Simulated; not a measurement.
# Sr2H2I2, a composed functional: a self-consistent calculation at fixed positions

Program: an electronic-structure code (development build), plane waves with its own PAW datasets. The cell is a known structure type with other elements put in, at an estimated volume. It was generated, and needn't be a real material.

## Input

Lengths are in Å, energies in eV and positions fractional. Keys for the starting density, mixing and convergence are left out.

```yaml
crystal:
  lattice:
    - [4.727242, 0.0, 0.0]
    - [0.0, 4.727242, 0.0]
    - [0.0, 0.0, 7.70282]
  atoms:
    - { symbol: Sr, position: [0.0, 0.5, 0.19] }
    - { symbol: Sr, position: [0.5, 0.0, 0.81] }
    - { symbol: H, position: [0.0, 0.0, 0.0] }
    - { symbol: H, position: [0.5, 0.5, 0.0] }
    - { symbol: I, position: [0.0, 0.5, 0.68] }
    - { symbol: I, position: [0.5, 0.0, 0.32] }
kpoints:
  mp_grid: { grid: [4, 4, 3], shift: [0.0, 0.0, 0.0] }
magnetization:
  spin_polarized: false
scf:
  occupations: { method: tetrahedron }
  lower_state_search: "off"
hamiltonian:
  pseudopotentials: { kind: paw }
  xc: { exchange: r2scan, correlation: pbe }
basis:
  ecutwfc: 500
```

## Result

- Free energy: -22204.5965 eV per cell, -3700.7661 eV per atom (its zero depends on the PAW datasets)
- Valence electrons: 56
- k-points at the start of the run: 12
- Spin: not polarised

Electrons near each atom are the smooth valence density's integral over a sphere (radii in Å: Sr 1.40, H 0.66, I 1.40). The spheres may overlap, only waves up to 11 Å⁻¹ are summed, and the values aren't ionic charges.

| Atom | Electrons |
|---|---|
| Sr 1 | 7.90 |
| Sr 2 | 7.90 |
| H 3 | 0.61 |
| H 4 | 0.61 |
| I 5 | 15.15 |
| I 6 | 15.15 |

Long-wave Fourier components of the smooth valence density, as its integral over the cell times exp(-iG·r), in electrons:

| h k l | d, Å | Re | Im |
|---|---|---|---|
| 0 0 1 | 7.703 | -4.90 | 0.00 |
| 0 1 1 | 4.029 | 0.00 | -11.4 |
| 0 1 -1 | 4.029 | 0.00 | 11.4 |
| 1 0 1 | 4.029 | 0.00 | 11.4 |
| 1 0 -1 | 4.029 | 0.00 | -11.4 |
| 0 0 2 | 3.851 | -22.1 | 0.00 |
| 1 1 0 | 3.343 | -30.6 | 0.00 |
| 1 -1 0 | 3.343 | -30.6 | 0.00 |
| 1 1 1 | 3.066 | 7.02 | 0.00 |
| 1 1 -1 | 3.066 | 7.02 | 0.00 |
| 1 -1 1 | 3.066 | 7.02 | 0.00 |
| 1 -1 -1 | 3.066 | 7.02 | 0.00 |
| 0 1 2 | 2.986 | 0.00 | 21.8 |
| 0 1 -2 | 2.986 | 0.00 | -21.8 |

This state isn't known to be the ground state.
